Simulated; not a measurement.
# Sn4Ni4Y4, a composed functional: a self-consistent calculation at fixed positions

Program: an electronic-structure code (development build), plane waves with its own PAW datasets. The cell is disordered. It was generated, and needn't be a real material.

## Input

Lengths are in Å, energies in eV and positions fractional. Keys for the starting density, mixing and convergence are left out.

```yaml
crystal:
  lattice:
    - [3.550644, -5.271983, 0.404094]
    - [6.413164, 0.588912, -0.105425]
    - [0.050546, -0.987866, 6.984244]
  atoms:
    - { symbol: Sn, position: [0.512128, 0.114512, 0.401093] }
    - { symbol: Sn, position: [0.195818, 0.701639, 0.987116] }
    - { symbol: Sn, position: [0.320598, 0.19004, 0.770257] }
    - { symbol: Sn, position: [0.464824, 0.275814, 0.069079] }
    - { symbol: Ni, position: [0.909594, 0.106257, 0.912166] }
    - { symbol: Ni, position: [0.195551, 0.803476, 0.644771] }
    - { symbol: Ni, position: [0.773504, 0.857374, 0.759198] }
    - { symbol: Ni, position: [0.928556, 0.517257, 0.976169] }
    - { symbol: "Y", position: [0.122683, 0.113003, 0.226349] }
    - { symbol: "Y", position: [0.545055, 0.605465, 0.291284] }
    - { symbol: "Y", position: [0.018953, 0.632565, 0.376966] }
    - { symbol: "Y", position: [0.662351, 0.488431, 0.709351] }
kpoints:
  mp_grid: { grid: [4, 3, 3], shift: [0.5, 0.0, 0.0] }
magnetization:
  spin_polarized: false
scf:
  occupations: { method: fermi_dirac }
  lower_state_search: "off"
hamiltonian:
  pseudopotentials: { kind: paw }
  xc: { exchange: slater, correlation: pbe }
basis:
  ecutwfc: 420
```

## Result

- Free energy: -61070.0244 eV per cell, -5089.1687 eV per atom (its zero depends on the PAW datasets)
- Energy extrapolated to zero smearing: -61069.8628 eV per cell
- Valence electrons: 172
- k-points at the start of the run: 18
- Spin: not polarised

Electrons near each atom are the smooth valence density's integral over a sphere (radii in Å: Sn 1.40, Ni 1.38, Y 1.40). The spheres may overlap, only waves up to 11 Å⁻¹ are summed, and the values aren't ionic charges.

| Atom | Electrons |
|---|---|
| Sn 1 | 12.48 |
| Sn 2 | 12.72 |
| Sn 3 | 12.47 |
| Sn 4 | 12.78 |
| Ni 5 | 17.75 |
| Ni 6 | 17.60 |
| Ni 7 | 17.52 |
| Ni 8 | 17.66 |
| Y 9 | 9.03 |
| Y 10 | 9.03 |
| Y 11 | 9.04 |
| Y 12 | 8.93 |

Long-wave Fourier components of the smooth valence density, as its integral over the cell times exp(-iG·r), in electrons:

| h k l | d, Å | Re | Im |
|---|---|---|---|
| 0 0 1 | 6.879 | 26.9 | 27.0 |
| 0 1 0 | 5.611 | 5.43 | 6.57 |
| 1 1 0 | 5.480 | 0.77 | 17.4 |
| 1 0 0 | 5.456 | 14.6 | -3.62 |
| 1 0 1 | 4.822 | 13.4 | 22.1 |
| 0 1 -1 | 4.646 | 4.19 | -30.1 |
| 1 1 1 | 4.506 | -3.38 | 6.44 |
| 0 1 1 | 4.101 | -24.7 | -1.41 |
| 1 1 -1 | 4.096 | 6.94 | -3.39 |
| 1 0 -1 | 3.879 | 30.6 | -6.05 |
| 0 0 2 | 3.440 | -4.68 | 14.4 |
| 1 0 2 | 3.250 | -4.71 | 6.25 |
| 1 2 0 | 3.219 | 4.80 | 26.6 |
| 1 -1 0 | 3.204 | -3.42 | -22.5 |

This state isn't known to be the ground state.
